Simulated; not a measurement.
# UMn2Si2, PBE +U: a self-consistent calculation at fixed positions

Program: an electronic-structure code (development build), plane waves with its own PAW datasets. The cell matches entry 1537720 of the Crystallography Open Database, at 1.011 times its volume per atom.

## Input

Lengths are in Å, energies in eV and positions fractional. Keys for the starting density, mixing and convergence are left out.

```yaml
crystal:
  lattice:
    - [-1.96560925, 1.96560925, 5.15564703]
    - [1.96560925, -1.96560925, 5.15564703]
    - [1.96560925, 1.96560925, -5.15564703]
  atoms:
    - { symbol: U, position: [0.0, 0.0, 0.0], spin: 2.0 }
    - { symbol: Mn, position: [0.75, 0.25, 0.5], spin: -4.5 }
    - { symbol: Mn, position: [0.25, 0.75, 0.5], spin: 4.5 }
    - { symbol: Si, position: [0.375, 0.375, 0.0] }
    - { symbol: Si, position: [0.625, 0.625, 0.0] }
kpoints:
  mp_grid: { grid: [5, 5, 6], shift: [0.0, 0.0, 0.5] }
magnetization:
  spin_polarized: true
scf:
  occupations: { method: cold, width: 0.0105 }
hamiltonian:
  pseudopotentials: { kind: paw }
  xc: pbe
  hubbard:
    projectors: all-electron-ortho-atomic
    sites:
      - { species: Mn, l: d, u_eff: 5.78 }
      - { species: U, l: f, u_eff: 6.9 }
basis:
  ecutwfc: 420
```

## Result

- Free energy: -23152.3234 eV per cell, -4630.4647 eV per atom (its zero depends on the PAW datasets)
- Energy extrapolated to zero smearing: -23152.3234 eV per cell
- Valence electrons: 52
- k-points at the start of the run: 75 (the crystal's symmetry wasn't imposed)
- Spin: collinear
- Total spin moment of the cell: about -5.0 μB

Electrons near each atom are the smooth valence density's integral over a sphere (radii in Å: U 1.40, Mn 1.40, Si 1.40). The spheres may overlap, only waves up to 11 Å⁻¹ are summed, and the values aren't ionic charges. The spin moments are the program's own, from other spheres that don't overlap.

| Atom | Electrons | Spin moment, μB |
|---|---|---|
| U 1 | 11.05 | 2.72 |
| Mn 2 | 14.76 | -3.85 |
| Mn 3 | 14.76 | -3.85 |
| Si 4 | 3.95 | 0.11 |
| Si 5 | 3.95 | 0.11 |

Long-wave Fourier components of the smooth valence density, as the integral over the cell of the density times exp(-iG·r), in electrons:

| h k l | d, Å | Re | Im |
|---|---|---|---|
| 1 1 -1 | 5.156 | -16.0 | 0.00 |
| 0 1 0 | 3.673 | 4.89 | 0.00 |
| 0 1 -1 | 3.673 | 4.89 | 0.00 |
| 1 0 0 | 3.673 | 4.90 | 0.00 |
| 1 0 -1 | 3.673 | 4.89 | 0.00 |
| 0 0 1 | 2.780 | -13.1 | 0.00 |
| 1 -1 0 | 2.780 | -13.1 | 0.00 |
| 1 2 -2 | 2.588 | 5.25 | 0.00 |
| 1 2 -1 | 2.588 | 5.25 | 0.00 |
| 2 1 -2 | 2.588 | 5.25 | 0.00 |
| 2 1 -1 | 2.588 | 5.25 | 0.00 |
| 2 2 -2 | 2.578 | 21.4 | 0.00 |
| 0 2 -1 | 2.447 | 21.7 | 0.00 |
| 1 1 0 | 2.447 | 21.7 | 0.00 |

This state isn't known to be the ground state. An open f shell has many self-consistent states, and a run often ends in a higher one.
